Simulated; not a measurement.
# H2Cl2Er2, PBE: a self-consistent calculation at fixed positions

Program: an electronic-structure code (development build), plane waves with its own PAW datasets. The cell is strained, with displaced atoms. It was generated, and needn't be a real material.

## Input

Lengths are in Å, energies in eV and positions fractional. Keys for the starting density, mixing and convergence are left out.

```yaml
crystal:
  lattice:
    - [1.866562, 3.247892, -0.012141]
    - [-1.903019, 3.268941, -0.027695]
    - [-1.852818, 1.040399, 8.98346]
  atoms:
    - { symbol: H, position: [0.273368, 0.564829, 0.600309] }
    - { symbol: H, position: [0.754385, 0.462544, 0.398617] }
    - { symbol: Cl, position: [0.439896, 0.177402, 0.194134] }
    - { symbol: Cl, position: [0.590168, 0.815654, 0.860958] }
    - { symbol: Er, position: [0.145666, 0.726372, 0.350546] }
    - { symbol: Er, position: [0.857019, 0.216926, 0.666923] }
kpoints:
  mp_grid: { grid: [6, 6, 2], shift: [0.0, 0.0, 0.0] }
magnetization:
  spin_polarized: true
  magnetic_field: 4.49
scf:
  occupations: { method: fermi_dirac }
hamiltonian:
  pseudopotentials: { kind: paw }
  xc: pbe
basis:
  ecutwfc: 420
```

## Result

- Free energy: -26372.9977 eV per cell, -4395.4996 eV per atom (its zero depends on the PAW datasets)
- Energy extrapolated to zero smearing: -26372.8597 eV per cell
- Valence electrons: 60
- k-points at the start of the run: 40
- Spin: collinear
- Total spin moment of the cell: about 5.2 μB

Electrons near each atom are the smooth valence density's integral over a sphere (radii in Å: H 0.66, Cl 1.28, Er 1.40). The spheres may overlap, only waves up to 11 Å⁻¹ are summed, and the values aren't ionic charges. The spin moments are the program's own, from other spheres that don't overlap.

| Atom | Electrons | Spin moment, μB |
|---|---|---|
| H 1 | 0.71 | 0.00 |
| H 2 | 0.71 | 0.00 |
| Cl 3 | 6.35 | 0.01 |
| Cl 4 | 6.25 | 0.00 |
| Er 5 | 20.10 | 2.47 |
| Er 6 | 19.98 | 2.43 |

Long-wave Fourier components of the smooth valence density, as its integral over the cell times exp(-iG·r), in electrons:

| h k l | d, Å | Re | Im |
|---|---|---|---|
| 0 0 1 | 8.997 | -17.7 | 0.12 |
| 0 0 2 | 4.499 | -18.4 | 3.39 |
| 0 1 1 | 3.249 | 21.3 | 3.69 |
| 1 1 0 | 3.239 | 18.5 | 4.49 |
| 1 0 0 | 3.224 | 11.6 | 0.50 |
| 0 1 0 | 3.196 | 2.63 | 0.35 |
| 1 1 1 | 3.158 | 1.45 | 0.18 |
| 1 0 -1 | 3.156 | 8.48 | 0.50 |
| 0 0 3 | 2.999 | 22.7 | -1.17 |
| 1 1 -1 | 2.948 | -32.1 | -6.66 |
| 0 1 2 | 2.933 | -32.9 | 0.36 |
| 1 0 1 | 2.927 | -32.8 | 3.21 |
| 0 1 -1 | 2.819 | -15.5 | -4.42 |
| 1 0 -2 | 2.781 | -20.1 | -1.53 |

This state isn't known to be the ground state. An open f shell has many self-consistent states, and a run often ends in a higher one.
